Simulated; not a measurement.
# W6K2, r2SCAN +U: a self-consistent calculation at fixed positions

Program: an electronic-structure code (development build), plane waves with its own PAW datasets. The cell is a crystal's, with a point defect. It was generated, and needn't be a real material.

## Input

Lengths are in Å, energies in eV and positions fractional. Keys for the starting density, mixing and convergence are left out.

```yaml
crystal:
  lattice:
    - [3.178708, 5.463447, 0.054883]
    - [-2.914079, 5.310664, -0.027397]
    - [0.064775, 0.012493, 4.780273]
  atoms:
    - { symbol: W, position: [0.302133, 0.861989, 0.195473] }
    - { symbol: W, position: [0.820656, 0.313333, 0.219303] }
    - { symbol: W, position: [0.837469, 0.851261, 0.240755] }
    - { symbol: W, position: [0.156074, 0.162703, 0.767329] }
    - { symbol: W, position: [0.15939, 0.690163, 0.77471] }
    - { symbol: W, position: [0.68815, 0.136825, 0.766285] }
    - { symbol: K, position: [0.344521, 0.306963, 0.313449] }
    - { symbol: K, position: [0.670378, 0.662349, 0.677795] }
kpoints:
  mp_grid: { grid: [4, 4, 4], shift: [0.5, 0.0, 0.0] }
magnetization:
  spin_polarized: false
scf:
  occupations: { method: fermi_dirac }
  lower_state_search: "off"
hamiltonian:
  pseudopotentials: { kind: paw }
  xc: r2scan
  hubbard:
    projectors: all-electron-ortho-atomic
    sites: [{ species: W, l: d, u_eff: 2.55 }]
basis:
  ecutwfc: 500
```

## Result

- Free energy: -65434.3346 eV per cell, -8179.2918 eV per atom (its zero depends on the PAW datasets)
- Energy extrapolated to zero smearing: -65434.2299 eV per cell
- Valence electrons: 102
- k-points at the start of the run: 32
- Spin: not polarised

Electrons near each atom are the smooth valence density's integral over a sphere (radii in Å: W 1.40, K 1.40). The spheres may overlap, only waves up to 11 Å⁻¹ are summed, and the values aren't ionic charges.

| Atom | Electrons |
|---|---|
| W 1 | 12.37 |
| W 2 | 12.31 |
| W 3 | 12.34 |
| W 4 | 12.33 |
| W 5 | 12.31 |
| W 6 | 12.34 |
| K 7 | 8.25 |
| K 8 | 8.23 |

Eigenvalues of the Hubbard occupation matrices (for one spin):

- W 1 5d: 0.33 0.36 0.57 0.59 0.68
- W 2 5d: 0.26 0.33 0.60 0.65 0.68
- W 3 5d: 0.28 0.31 0.61 0.64 0.69
- W 4 5d: 0.28 0.33 0.60 0.64 0.69
- W 5 5d: 0.27 0.34 0.60 0.63 0.66
- W 6 5d: 0.31 0.32 0.60 0.62 0.69

Long-wave Fourier components of the smooth valence density, as its integral over the cell times exp(-iG·r), in electrons:

| h k l | d, Å | Re | Im |
|---|---|---|---|
| 1 0 0 | 5.414 | 7.73 | 1.04 |
| 1 1 0 | 5.382 | 8.33 | 0.92 |
| 0 1 0 | 5.189 | 12.3 | -0.99 |
| 0 0 1 | 4.779 | 4.57 | 0.45 |
| 1 0 1 | 3.630 | 8.33 | -1.29 |
| 1 1 1 | 3.581 | 2.53 | -2.72 |
| 1 1 -1 | 3.566 | 9.05 | -1.11 |
| 0 1 -1 | 3.552 | 2.42 | 1.81 |
| 1 0 -1 | 3.537 | -1.29 | -3.37 |
| 0 1 1 | 3.479 | 5.89 | -0.17 |
| 2 1 0 | 3.160 | -4.98 | 0.87 |
| 1 -1 0 | 3.043 | -3.83 | -1.90 |
| 1 2 0 | 3.026 | -4.18 | 2.41 |
| 2 0 0 | 2.707 | -25.9 | -1.27 |

This state isn't known to be the ground state.
